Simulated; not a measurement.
# S2C4, PBE: a self-consistent calculation at fixed positions

Program: an electronic-structure code (development build), plane waves with its own PAW datasets. The cell is a known structure type with other elements put in, then strained and with its atoms displaced. It was generated, and needn't be a real material.

## Input

Lengths are in Å, energies in eV and positions fractional. Keys for the starting density, mixing and convergence are left out.

```yaml
crystal:
  lattice:
    - [-6.03234, 0.000138, -0.001476]
    - [0.000814, -2.946761, 3.047836]
    - [0.000679, 2.94944, 3.050428]
  atoms:
    - { symbol: S, position: [0.989072, 0.003555, 0.994185] }
    - { symbol: S, position: [0.497411, 0.503496, 0.497618] }
    - { symbol: C, position: [0.856244, 0.984958, 0.284324] }
    - { symbol: C, position: [0.182641, 0.303306, 0.94976] }
    - { symbol: C, position: [0.639267, 0.474177, 0.789424] }
    - { symbol: C, position: [0.356535, 0.781088, 0.46466] }
kpoints:
  mp_grid: { grid: [3, 4, 4], shift: [0.0, 0.5, 0.5] }
magnetization:
  spin_polarized: false
scf:
  occupations: { method: fermi_dirac }
  lower_state_search: "off"
hamiltonian:
  pseudopotentials: { kind: paw }
  xc: pbe
basis:
  ecutwfc: 420
```

## Result

- Free energy: -2786.8100 eV per cell, -464.4683 eV per atom (its zero depends on the PAW datasets)
- Energy extrapolated to zero smearing: -2786.7093 eV per cell
- Valence electrons: 28
- k-points at the start of the run: 24
- Spin: not polarised

Electrons near each atom are the smooth valence density's integral over a sphere (radii in Å: S 1.32, C 1.06). The spheres may overlap, only waves up to 11 Å⁻¹ are summed, and the values aren't ionic charges.

| Atom | Electrons |
|---|---|
| S 1 | 6.23 |
| S 2 | 6.69 |
| C 3 | 3.87 |
| C 4 | 3.36 |
| C 5 | 3.79 |
| C 6 | 3.90 |

Long-wave Fourier components of the smooth valence density, as its integral over the cell times exp(-iG·r), in electrons:

| h k l | d, Å | Re | Im |
|---|---|---|---|
| 1 0 0 | 6.032 | -0.83 | -0.20 |
| 0 0 1 | 4.241 | -0.07 | 0.29 |
| 0 1 0 | 4.237 | -0.32 | 0.00 |
| 1 0 -1 | 3.470 | 7.54 | 2.47 |
| 1 0 1 | 3.469 | 8.16 | -2.19 |
| 1 -1 0 | 3.468 | 8.67 | 2.92 |
| 1 1 0 | 3.467 | 8.61 | -1.54 |
| 0 1 1 | 3.049 | 4.54 | -9.44 |
| 2 0 0 | 3.016 | 1.90 | 1.05 |
| 0 1 -1 | 2.948 | 0.91 | 0.21 |
| 1 -1 -1 | 2.722 | 0.12 | -0.84 |
| 1 1 1 | 2.721 | -0.35 | 0.35 |
| 1 -1 1 | 2.649 | 5.69 | 0.16 |
| 1 1 -1 | 2.649 | -5.35 | 1.21 |

This state isn't known to be the ground state.
